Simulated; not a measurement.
# As2O6Ba6B2, PBE: a self-consistent calculation at fixed positions

Program: an electronic-structure code (development build), plane waves with its own PAW datasets. The cell is strained, with displaced atoms. It was generated, and needn't be a real material.

## Input

Lengths are in Å, energies in eV and positions fractional. Keys for the starting density, mixing and convergence are left out.

```yaml
crystal:
  lattice:
    - [5.594744, 0.059311, -0.099423]
    - [-2.746007, 4.850093, -0.028461]
    - [-0.24471, -0.222172, 13.316767]
  atoms:
    - { symbol: As, position: [0.989427, 0.984113, 0.995672] }
    - { symbol: As, position: [0.984412, 0.984797, 0.499407] }
    - { symbol: O, position: [0.530942, 0.051531, 0.261611] }
    - { symbol: O, position: [0.479261, 0.545843, 0.745807] }
    - { symbol: O, position: [0.955893, 0.494073, 0.244554] }
    - { symbol: O, position: [0.481938, 0.956874, 0.741741] }
    - { symbol: O, position: [0.536038, 0.453956, 0.249541] }
    - { symbol: O, position: [0.047665, 0.51687, 0.752686] }
    - { symbol: Ba, position: [0.335545, 0.653323, 0.09656] }
    - { symbol: Ba, position: [0.666231, 0.342461, 0.591836] }
    - { symbol: Ba, position: [0.356797, 0.670817, 0.399118] }
    - { symbol: Ba, position: [0.694039, 0.367309, 0.899911] }
    - { symbol: B, position: [0.321413, 0.652508, 0.750537] }
    - { symbol: B, position: [0.641935, 0.307215, 0.250397] }
    - { symbol: Ba, position: [0.984644, 0.978088, 0.250637] }
    - { symbol: Ba, position: [0.034723, 0.043095, 0.762014] }
kpoints:
  mp_grid: { grid: [4, 4, 2], shift: [0.5, 0.0, 0.5] }
magnetization:
  spin_polarized: false
scf:
  occupations: { method: fermi_dirac }
  lower_state_search: "off"
hamiltonian:
  pseudopotentials: { kind: paw }
  xc: pbe
basis:
  ecutwfc: 420
```

## Result

- Free energy: -49145.4317 eV per cell, -3071.5895 eV per atom (its zero depends on the PAW datasets)
- Energy extrapolated to zero smearing: -49145.4312 eV per cell
- Valence electrons: 132
- k-points at the start of the run: 16
- Spin: not polarised

Electrons near each atom are the smooth valence density's integral over a sphere (radii in Å: As 1.40, O 0.95, Ba 1.40, B 1.15). The spheres may overlap, only waves up to 11 Å⁻¹ are summed, and the values aren't ionic charges.

| Atom | Electrons |
|---|---|
| As 1 | 14.06 |
| As 2 | 14.03 |
| O 3 | 5.97 |
| O 4 | 5.94 |
| O 5 | 5.72 |
| O 6 | 5.74 |
| O 7 | 6.02 |
| O 8 | 5.89 |
| Ba 9 | 7.35 |
| Ba 10 | 7.35 |
| Ba 11 | 7.38 |
| Ba 12 | 7.38 |
| B 13 | 5.54 |
| B 14 | 6.13 |
| Ba 15 | 7.42 |
| Ba 16 | 7.43 |

Long-wave Fourier components of the smooth valence density, as the integral over the cell of the density times exp(-iG·r), in electrons:

| h k l | d, Å | Re | Im |
|---|---|---|---|
| 0 0 1 | 13.305 | -0.09 | 0.08 |
| 0 0 2 | 6.653 | -16.6 | 2.24 |
| 1 0 0 | 4.894 | 12.7 | 3.01 |
| 0 1 0 | 4.877 | 11.2 | 2.34 |
| 1 -1 0 | 4.809 | 13.9 | -0.58 |
| 1 0 -1 | 4.665 | 3.02 | -2.05 |
| 0 1 -1 | 4.627 | -4.70 | 0.91 |
| 1 -1 -1 | 4.544 | 0.87 | -0.51 |
| 0 1 1 | 4.532 | 1.72 | -0.21 |
| 1 0 1 | 4.524 | 2.83 | 0.54 |
| 1 -1 1 | 4.501 | 0.20 | -0.06 |
| 0 0 3 | 4.435 | -0.15 | 1.08 |
| 1 0 -2 | 4.034 | 23.4 | 1.03 |
| 0 1 -2 | 3.995 | 22.0 | 1.14 |

This state isn't known to be the ground state.
